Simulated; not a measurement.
# H2BaGa2Ca3SnNb, RPBE: a self-consistent calculation at fixed positions

Program: an electronic-structure code (development build), plane waves with its own PAW datasets. The cell is a stack of two films. It was generated, and needn't be a real material.

## Input

Lengths are in Å, energies in eV and positions fractional. Keys for the starting density, mixing and convergence are left out.

```yaml
crystal:
  lattice:
    - [4.758103, 0.017851, 0.010161]
    - [0.018549, 4.95209, 0.024932]
    - [0.020296, 0.047926, 9.585035]
  atoms:
    - { symbol: H, position: [0.130098, 0.801833, 0.070265] }
    - { symbol: H, position: [0.611614, 0.530118, 0.190709] }
    - { symbol: Ba, position: [0.134292, 0.730574, 0.319103] }
    - { symbol: Ga, position: [0.117929, 0.186623, 0.030674] }
    - { symbol: Ga, position: [0.659682, 0.27258, 0.19044] }
    - { symbol: Ca, position: [0.402843, 0.012327, 0.860686] }
    - { symbol: Ca, position: [0.38447, 0.468655, 0.58691] }
    - { symbol: Ca, position: [0.929417, 0.484847, 0.84747] }
    - { symbol: Sn, position: [0.960947, 0.06455, 0.582524] }
    - { symbol: Nb, position: [0.456779, 0.539334, 0.867692] }
kpoints:
  mp_grid: { grid: [4, 4, 2], shift: [0.0, 0.0, 0.5] }
magnetization:
  spin_polarized: false
scf:
  occupations: { method: fermi_dirac, width: 0.0816 }
  lower_state_search: "off"
hamiltonian:
  pseudopotentials: { kind: paw }
  xc: rpbe
basis:
  ecutwfc: 420
```

## Result

- Free energy: -29614.3668 eV per cell, -2961.4367 eV per atom (its zero depends on the PAW datasets)
- Energy extrapolated to zero smearing: -29614.2810 eV per cell
- Valence electrons: 95
- k-points at the start of the run: 16
- Spin: not polarised

Electrons near each atom are the smooth valence density's integral over a sphere (radii in Å: H 0.66, Ba 1.40, Ga 1.40, Ca 1.40, Sn 1.40, Nb 1.40). The spheres may overlap, only waves up to 11 Å⁻¹ are summed, and the values aren't ionic charges.

| Atom | Electrons |
|---|---|
| H 1 | 0.61 |
| H 2 | 0.86 |
| Ba 3 | 7.41 |
| Ga 4 | 12.24 |
| Ga 5 | 12.29 |
| Ca 6 | 9.14 |
| Ca 7 | 8.63 |
| Ca 8 | 9.23 |
| Sn 9 | 12.27 |
| Nb 10 | 11.91 |

Long-wave Fourier components of the smooth valence density, as its integral over the cell times exp(-iG·r), in electrons:

| h k l | d, Å | Re | Im |
|---|---|---|---|
| 0 0 1 | 9.585 | 14.5 | 11.8 |
| 0 1 0 | 4.952 | -5.58 | -19.0 |
| 0 0 2 | 4.792 | 2.12 | 0.11 |
| 1 0 0 | 4.758 | 2.41 | -8.94 |
| 0 1 1 | 4.417 | -8.47 | -13.9 |
| 0 1 -1 | 4.381 | -0.39 | -5.33 |
| 1 0 1 | 4.269 | 1.15 | -5.90 |
| 1 0 -1 | 4.255 | -13.3 | -0.34 |
| 0 1 2 | 3.461 | -8.58 | -15.7 |
| 1 1 0 | 3.444 | 19.3 | -4.94 |
| 0 1 -2 | 3.427 | 26.1 | 3.76 |
| 1 -1 0 | 3.418 | 6.96 | 0.71 |
| 1 0 2 | 3.384 | 18.3 | -19.2 |
| 1 0 -2 | 3.369 | 4.81 | -3.93 |

This state isn't known to be the ground state.
